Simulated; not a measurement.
# S8Cu4Cd2Ge2, PBE: a self-consistent calculation at fixed positions

Program: an electronic-structure code (development build), plane waves with its own PAW datasets. The cell is disordered. It was generated, and needn't be a real material.

## Input

Lengths are in Å, energies in eV and positions fractional. Keys for the starting density, mixing and convergence are left out.

```yaml
crystal:
  lattice:
    - [7.488693, 2.018618, 1.106837]
    - [-0.593337, 6.912715, 0.414468]
    - [1.856501, -0.229767, 6.507804]
  atoms:
    - { symbol: S, position: [0.839924, 0.412873, 0.489837] }
    - { symbol: S, position: [0.204838, 0.439823, 0.597305] }
    - { symbol: S, position: [0.810655, 0.733779, 0.289889] }
    - { symbol: S, position: [0.180328, 0.061494, 0.023774] }
    - { symbol: S, position: [0.924746, 0.395014, 0.079641] }
    - { symbol: S, position: [0.241681, 0.886213, 0.333088] }
    - { symbol: Cu, position: [0.53335, 0.530704, 0.319965] }
    - { symbol: Cu, position: [0.92195, 0.747957, 0.625128] }
    - { symbol: Cu, position: [0.441354, 0.870473, 0.633575] }
    - { symbol: Cu, position: [0.462833, 0.469482, 0.775464] }
    - { symbol: S, position: [0.6497, 0.091294, 0.753731] }
    - { symbol: S, position: [0.101182, 0.698405, 0.917356] }
    - { symbol: Cd, position: [0.692235, 0.104417, 0.163172] }
    - { symbol: Cd, position: [0.013869, 0.129725, 0.717624] }
    - { symbol: Ge, position: [0.569149, 0.787875, 0.987716] }
    - { symbol: Ge, position: [0.21653, 0.392458, 0.197202] }
kpoints:
  mp_grid: { grid: [3, 3, 3], shift: [0.5, 0.0, 0.5] }
magnetization:
  spin_polarized: false
scf:
  occupations: { method: fermi_dirac }
  lower_state_search: "off"
hamiltonian:
  pseudopotentials: { kind: paw }
  xc: pbe
basis:
  ecutwfc: 420
```

## Result

- Free energy: -58808.7283 eV per cell, -3675.5455 eV per atom (its zero depends on the PAW datasets)
- Energy extrapolated to zero smearing: -58808.5898 eV per cell
- Valence electrons: 192
- k-points at the start of the run: 14
- Spin: not polarised

Electrons near each atom are the smooth valence density's integral over a sphere (radii in Å: S 1.32, Cu 1.40, Cd 1.40, Ge 1.40). The spheres may overlap, only waves up to 11 Å⁻¹ are summed, and the values aren't ionic charges.

| Atom | Electrons |
|---|---|
| S 1 | 5.09 |
| S 2 | 5.11 |
| S 3 | 5.08 |
| S 4 | 5.07 |
| S 5 | 5.11 |
| S 6 | 5.08 |
| Cu 7 | 18.06 |
| Cu 8 | 18.07 |
| Cu 9 | 18.00 |
| Cu 10 | 18.04 |
| S 11 | 5.09 |
| S 12 | 5.01 |
| Cd 13 | 18.58 |
| Cd 14 | 18.57 |
| Ge 15 | 12.49 |
| Ge 16 | 12.44 |

Long-wave Fourier components of the smooth valence density, as the integral over the cell of the density times exp(-iG·r), in electrons:

| h k l | d, Å | Re | Im |
|---|---|---|---|
| 1 0 0 | 7.073 | -18.9 | 7.80 |
| 0 1 0 | 6.812 | -5.39 | 11.8 |
| 0 0 1 | 6.218 | -5.90 | 16.3 |
| 1 0 1 | 5.992 | 3.19 | 14.8 |
| 1 1 0 | 5.481 | 11.0 | -2.16 |
| 0 1 -1 | 4.783 | 19.8 | -30.5 |
| 1 1 1 | 4.721 | 7.56 | 12.6 |
| 1 -1 0 | 4.482 | 21.1 | 28.0 |
| 0 1 1 | 4.423 | -7.12 | -0.10 |
| 1 -1 1 | 4.306 | -3.03 | 28.7 |
| 1 0 -1 | 3.958 | -17.0 | -8.52 |
| 2 0 1 | 3.784 | -46.9 | 20.7 |
| 1 1 -1 | 3.690 | -12.2 | 1.76 |
| 2 1 1 | 3.567 | 23.4 | -2.22 |

This state isn't known to be the ground state.
